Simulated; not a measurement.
# Ni4As4, PBE: a self-consistent calculation at fixed positions

Program: an electronic-structure code (development build), plane waves with its own PAW datasets. The cell is a known structure type with other elements put in, at an estimated volume. It was generated, and needn't be a real material.

## Input

Lengths are in Å, energies in eV and positions fractional. Keys for the starting density, mixing and convergence are left out.

```yaml
crystal:
  lattice:
    - [6.10193934, 0.0, 0.0]
    - [0.0, 5.6302203, 0.0]
    - [0.0, 0.0, 3.41873343]
  atoms:
    - { symbol: Ni, position: [0.19, 0.01, 0.25], spin: 2.0 }
    - { symbol: Ni, position: [0.81, 0.99, 0.75], spin: 2.0 }
    - { symbol: Ni, position: [0.69, 0.49, 0.75], spin: 2.0 }
    - { symbol: Ni, position: [0.31, 0.51, 0.25], spin: 2.0 }
    - { symbol: As, position: [0.58, 0.2, 0.25] }
    - { symbol: As, position: [0.42, 0.8, 0.75] }
    - { symbol: As, position: [0.08, 0.3, 0.75] }
    - { symbol: As, position: [0.92, 0.7, 0.25] }
kpoints:
  mp_grid: { grid: [3, 3, 5], shift: [0.0, 0.0, 0.5] }
magnetization:
  spin_polarized: true
scf:
  occupations: { method: gaussian, width: 0.2805 }
hamiltonian:
  pseudopotentials: { kind: paw }
  xc: pbe
basis:
  ecutwfc: 420
```

## Result

- Free energy: -42785.1753 eV per cell, -5348.1469 eV per atom (its zero depends on the PAW datasets)
- Energy extrapolated to zero smearing: -42785.0738 eV per cell
- Valence electrons: 132
- k-points at the start of the run: 12
- Spin: collinear, with every site's spin moment under 0.01 μB

Electrons near each atom are the smooth valence density's integral over a sphere (radii in Å: Ni 1.38, As 1.40). The spheres may overlap, only waves up to 11 Å⁻¹ are summed, and the values aren't ionic charges.

| Atom | Electrons |
|---|---|
| Ni 1 | 17.74 |
| Ni 2 | 17.74 |
| Ni 3 | 17.74 |
| Ni 4 | 17.74 |
| As 5 | 14.17 |
| As 6 | 14.17 |
| As 7 | 14.17 |
| As 8 | 14.17 |

Long-wave Fourier components of the smooth valence density, as the integral over the cell of the density times exp(-iG·r), in electrons:

| h k l | d, Å | Re | Im |
|---|---|---|---|
| 1 1 0 | 4.138 | 9.74 | 0.00 |
| 1 -1 0 | 4.138 | 9.74 | 0.00 |
| 2 0 0 | 3.051 | -18.3 | 0.00 |
| 1 0 1 | 2.982 | -31.3 | 0.00 |
| 1 0 -1 | 2.982 | 31.3 | 0.00 |
| 0 2 0 | 2.815 | 21.3 | 0.00 |
| 2 1 0 | 2.682 | -31.9 | 0.00 |
| 2 -1 0 | 2.682 | 31.9 | 0.00 |
| 1 1 1 | 2.636 | 29.2 | 0.00 |
| 1 1 -1 | 2.636 | -29.2 | 0.00 |
| 1 -1 1 | 2.636 | -29.2 | 0.00 |
| 1 -1 -1 | 2.636 | 29.2 | 0.00 |
| 1 2 0 | 2.556 | 4.30 | 0.00 |
| 1 -2 0 | 2.556 | -4.30 | 0.00 |

This state isn't known to be the ground state.
